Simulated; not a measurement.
# Rh9H3, a composed functional: a self-consistent calculation at fixed positions

Program: an electronic-structure code (development build), plane waves with its own PAW datasets. The cell is a slab in vacuum. It was generated, and needn't be a real material.

## Input

Lengths are in Å, energies in eV and positions fractional. Keys for the starting density, mixing and convergence are left out.

```yaml
crystal:
  lattice:
    - [3.647771, 0.0, 0.0]
    - [-0.038655, 3.499069, 0.0]
    - [0.0, 0.0, 26.31951849]
  atoms:
    - { symbol: Rh, position: [0.994459, 0.544502, 0.32893654] }
    - { symbol: Rh, position: [0.924058, 0.508438, 0.46950585] }
    - { symbol: Rh, position: [0.854636, 0.47914, 0.60759826] }
    - { symbol: Rh, position: [0.480627, 0.995724, 0.32295424] }
    - { symbol: Rh, position: [0.424918, 0.949915, 0.46920711] }
    - { symbol: Rh, position: [0.379449, 0.97118, 0.60160184] }
    - { symbol: Rh, position: [0.448803, 0.473853, 0.39304233] }
    - { symbol: Rh, position: [0.392152, 0.466992, 0.53598004] }
    - { symbol: Rh, position: [0.300328, 0.462226, 0.67704576] }
    - { symbol: H, position: [0.006093, 0.003419, 0.39726041] }
    - { symbol: H, position: [0.907351, 0.950523, 0.53769744] }
    - { symbol: H, position: [0.811038, 0.983385, 0.67546658] }
kpoints:
  mp_grid: { grid: [5, 5, 1], shift: [0.5, 0.0, 0.0] }
magnetization:
  spin_polarized: false
scf:
  occupations: { method: fermi_dirac }
  lower_state_search: "off"
hamiltonian:
  pseudopotentials: { kind: paw }
  xc: { exchange: { rpbe: 0.37, b88: 0.63 }, correlation: pbe }
efield:
  axis: 3
  dipole_correction: true
  amplitude: 0.218
basis:
  ecutwfc: 420
```

## Result

- Free energy: -57784.0490 eV per cell, -4815.3374 eV per atom (its zero depends on the PAW datasets)
- Energy extrapolated to zero smearing: -57783.7859 eV per cell
- Valence electrons: 156
- k-points at the start of the run: 13
- Spin: not polarised

Electrons near each atom are the smooth valence density's integral over a sphere (radii in Å: Rh 1.40, H 0.66). The spheres may overlap, only waves up to 11 Å⁻¹ are summed, and the values aren't ionic charges.

| Atom | Electrons |
|---|---|
| Rh 1 | 16.46 |
| Rh 2 | 16.59 |
| Rh 3 | 16.54 |
| Rh 4 | 16.40 |
| Rh 5 | 16.66 |
| Rh 6 | 16.60 |
| Rh 7 | 16.45 |
| Rh 8 | 16.70 |
| Rh 9 | 16.03 |
| H 10 | 0.44 |
| H 11 | 0.45 |
| H 12 | 0.47 |

Long-wave Fourier components of the smooth valence density, as its integral over the cell times exp(-iG·r), in electrons:

| h k l | d, Å | Re | Im |
|---|---|---|---|
| 0 0 1 | 26.320 | -115 | -6.92 |
| 0 0 2 | 13.160 | 29.0 | 2.88 |
| 0 0 3 | 8.773 | 28.0 | 8.48 |
| 0 0 4 | 6.580 | -23.5 | -12.3 |
| 0 0 5 | 5.264 | -10.7 | -0.07 |
| 0 0 6 | 4.387 | 25.2 | 21.0 |
| 0 0 7 | 3.760 | -8.35 | -33.6 |
| 1 0 0 | 3.647 | -24.8 | -21.9 |
| 1 0 1 | 3.613 | 26.6 | 15.7 |
| 1 0 -1 | 3.613 | 12.7 | 13.4 |
| 1 0 2 | 3.515 | -14.2 | -2.51 |
| 1 0 -2 | 3.515 | -2.74 | 1.75 |
| 0 1 0 | 3.499 | -33.2 | 1.60 |
| 0 1 1 | 3.469 | 30.1 | -7.74 |

This state isn't known to be the ground state.
